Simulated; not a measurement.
# Br4Cu4Se4Hg4, PBE: a self-consistent calculation at fixed positions

Program: an electronic-structure code (development build), plane waves with its own PAW datasets. The cell matches entry 1534975 of the Crystallography Open Database, at 0.995 times its volume per atom.

## Input

Lengths are in Å, energies in eV and positions fractional. Keys for the starting density, mixing and convergence are left out.

```yaml
crystal:
  lattice:
    - [10.18436, 0.0, 0.0]
    - [0.0, 4.304966, 0.0]
    - [0.0, 0.0, 9.240901]
  atoms:
    - { symbol: Br, position: [0.25, 0.0, 0.4623] }
    - { symbol: Br, position: [0.75, 0.0, 0.5377] }
    - { symbol: Cu, position: [0.0925, 0.0, 0.2163] }
    - { symbol: Cu, position: [0.4075, 0.0, 0.2163] }
    - { symbol: Cu, position: [0.5925, 0.0, 0.7837] }
    - { symbol: Cu, position: [0.9075, 0.0, 0.7837] }
    - { symbol: Br, position: [0.25, 0.0, 0.0188] }
    - { symbol: Br, position: [0.75, 0.0, 0.9812] }
    - { symbol: Se, position: [0.0078, 0.5, 0.7659] }
    - { symbol: Se, position: [0.4922, 0.5, 0.7659] }
    - { symbol: Se, position: [0.5078, 0.5, 0.2341] }
    - { symbol: Se, position: [0.9922, 0.5, 0.2341] }
    - { symbol: Hg, position: [0.25, 0.5, 0.78217] }
    - { symbol: Hg, position: [0.75, 0.5, 0.21783] }
    - { symbol: Hg, position: [0.0, 0.5, 0.5] }
    - { symbol: Hg, position: [0.5, 0.5, 0.5] }
kpoints:
  mp_grid: { grid: [2, 4, 2], shift: [0.5, 0.0, 0.0] }
magnetization:
  spin_polarized: false
scf:
  occupations: { method: fermi_dirac }
  lower_state_search: "off"
hamiltonian:
  pseudopotentials: { kind: paw }
  xc: pbe
basis:
  ecutwfc: 420
```

## Result

- Free energy: -114767.5789 eV per cell, -7172.9737 eV per atom (its zero depends on the PAW datasets)
- Energy extrapolated to zero smearing: -114767.5779 eV per cell
- Valence electrons: 248
- k-points at the start of the run: 6
- Spin: not polarised

Electrons near each atom are the smooth valence density's integral over a sphere (radii in Å: Br 1.40, Cu 1.40, Se 1.40, Hg 1.40). The spheres may overlap, only waves up to 11 Å⁻¹ are summed, and the values aren't ionic charges.

| Atom | Electrons |
|---|---|
| Br 1 | 6.01 |
| Br 2 | 6.01 |
| Cu 3 | 18.50 |
| Cu 4 | 18.50 |
| Cu 5 | 18.50 |
| Cu 6 | 18.50 |
| Br 7 | 6.15 |
| Br 8 | 6.15 |
| Se 9 | 15.21 |
| Se 10 | 15.21 |
| Se 11 | 15.21 |
| Se 12 | 15.21 |
| Hg 13 | 18.62 |
| Hg 14 | 18.62 |
| Hg 15 | 18.61 |
| Hg 16 | 18.61 |

Long-wave Fourier components of the smooth valence density, as its integral over the cell times exp(-iG·r), in electrons:

| h k l | d, Å | Re | Im |
|---|---|---|---|
| 0 0 1 | 9.241 | -8.40 | 0.00 |
| 1 0 1 | 6.844 | -4.48 | 0.00 |
| 1 0 -1 | 6.844 | 4.48 | 0.00 |
| 2 0 0 | 5.092 | 61.2 | 0.00 |
| 0 0 2 | 4.620 | -92.7 | 0.00 |
| 2 0 1 | 4.460 | -27.3 | 0.00 |
| 2 0 -1 | 4.460 | -27.3 | 0.00 |
| 0 1 0 | 4.305 | -30.1 | 0.00 |
| 1 0 2 | 4.208 | -0.19 | 0.00 |
| 1 0 -2 | 4.208 | 0.19 | 0.00 |
| 0 1 1 | 3.902 | 32.4 | 0.00 |
| 0 1 -1 | 3.902 | 32.4 | 0.00 |
| 1 1 1 | 3.644 | -66.8 | 0.00 |
| 1 1 -1 | 3.644 | 66.8 | 0.00 |

This state isn't known to be the ground state.
